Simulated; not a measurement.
# Lu2V2O8, PBE +U: a self-consistent calculation at fixed positions

Program: an electronic-structure code (development build), plane waves with its own PAW datasets. The cell matches entry 9013519 of the Crystallography Open Database, at 1.022 times its volume per atom.

## Input

Lengths are in Å, energies in eV and positions fractional. Keys for the starting density, mixing and convergence are left out.

```yaml
crystal:
  lattice:
    - [-3.5379997, 3.5379997, 3.1407416]
    - [3.5379997, -3.5379997, 3.1407416]
    - [3.5379997, 3.5379997, -3.1407416]
  atoms:
    - { symbol: Lu, position: [0.875, 0.125, 0.75] }
    - { symbol: Lu, position: [0.125, 0.875, 0.25] }
    - { symbol: V, position: [0.625, 0.375, 0.25] }
    - { symbol: V, position: [0.375, 0.625, 0.75] }
    - { symbol: O, position: [0.6392, 0.2032, 0.436] }
    - { symbol: O, position: [0.2032, 0.2672, 0.564] }
    - { symbol: O, position: [0.2672, 0.2032, 0.064] }
    - { symbol: O, position: [0.2032, 0.6392, 0.936] }
    - { symbol: O, position: [0.3608, 0.7968, 0.564] }
    - { symbol: O, position: [0.7968, 0.3608, 0.064] }
    - { symbol: O, position: [0.7328, 0.7968, 0.936] }
    - { symbol: O, position: [0.7968, 0.7328, 0.436] }
kpoints:
  mp_grid: { grid: [4, 4, 4], shift: [0.5, 0.5, 0.5] }
magnetization:
  spin_polarized: true
scf:
  occupations: { method: fermi_dirac }
hamiltonian:
  pseudopotentials: { kind: paw }
  xc: pbe
  hubbard:
    projectors: all-electron-ortho-atomic
    sites: [{ species: V, l: d, u_eff: 4.47 }]
basis:
  ecutwfc: 420
```

## Result

- Free energy: -39835.3654 eV per cell, -3319.6138 eV per atom (its zero depends on the PAW datasets)
- Energy extrapolated to zero smearing: -39835.3654 eV per cell
- Valence electrons: 124
- k-points at the start of the run: 11
- Spin: collinear, with every site's spin moment under 0.01 μB

Electrons near each atom are the smooth valence density's integral over a sphere (radii in Å: Lu 1.40, V 1.40, O 0.95). The spheres may overlap, only waves up to 11 Å⁻¹ are summed, and the values aren't ionic charges.

| Atom | Electrons |
|---|---|
| Lu 1 | 22.88 |
| Lu 2 | 22.88 |
| V 3 | 14.93 |
| V 4 | 14.93 |
| O 5 | 5.77 |
| O 6 | 5.77 |
| O 7 | 5.77 |
| O 8 | 5.77 |
| O 9 | 5.77 |
| O 10 | 5.77 |
| O 11 | 5.77 |
| O 12 | 5.77 |

Long-wave Fourier components of the smooth valence density, as its integral over the cell times exp(-iG·r), in electrons:

| h k l | d, Å | Re | Im |
|---|---|---|---|
| 0 1 0 | 4.698 | 13.0 | 0.00 |
| 0 1 -1 | 4.698 | -13.0 | 0.00 |
| 1 0 0 | 4.698 | 13.0 | 0.00 |
| 1 0 -1 | 4.698 | 13.0 | 0.00 |
| 1 -1 -1 | 3.538 | 61.3 | 0.00 |
| 1 -1 1 | 3.538 | -61.3 | 0.00 |
| 0 1 1 | 2.826 | 2.48 | 0.00 |
| 0 1 -2 | 2.826 | -2.48 | 0.00 |
| 1 0 1 | 2.826 | -2.48 | 0.00 |
| 1 0 -2 | 2.826 | -2.48 | 0.00 |
| 1 -2 0 | 2.826 | -2.48 | 0.00 |
| 1 -2 1 | 2.826 | -2.48 | 0.00 |
| 2 -1 0 | 2.826 | -2.48 | 0.00 |
| 2 -1 -1 | 2.826 | 2.48 | 0.00 |

This state isn't known to be the ground state.
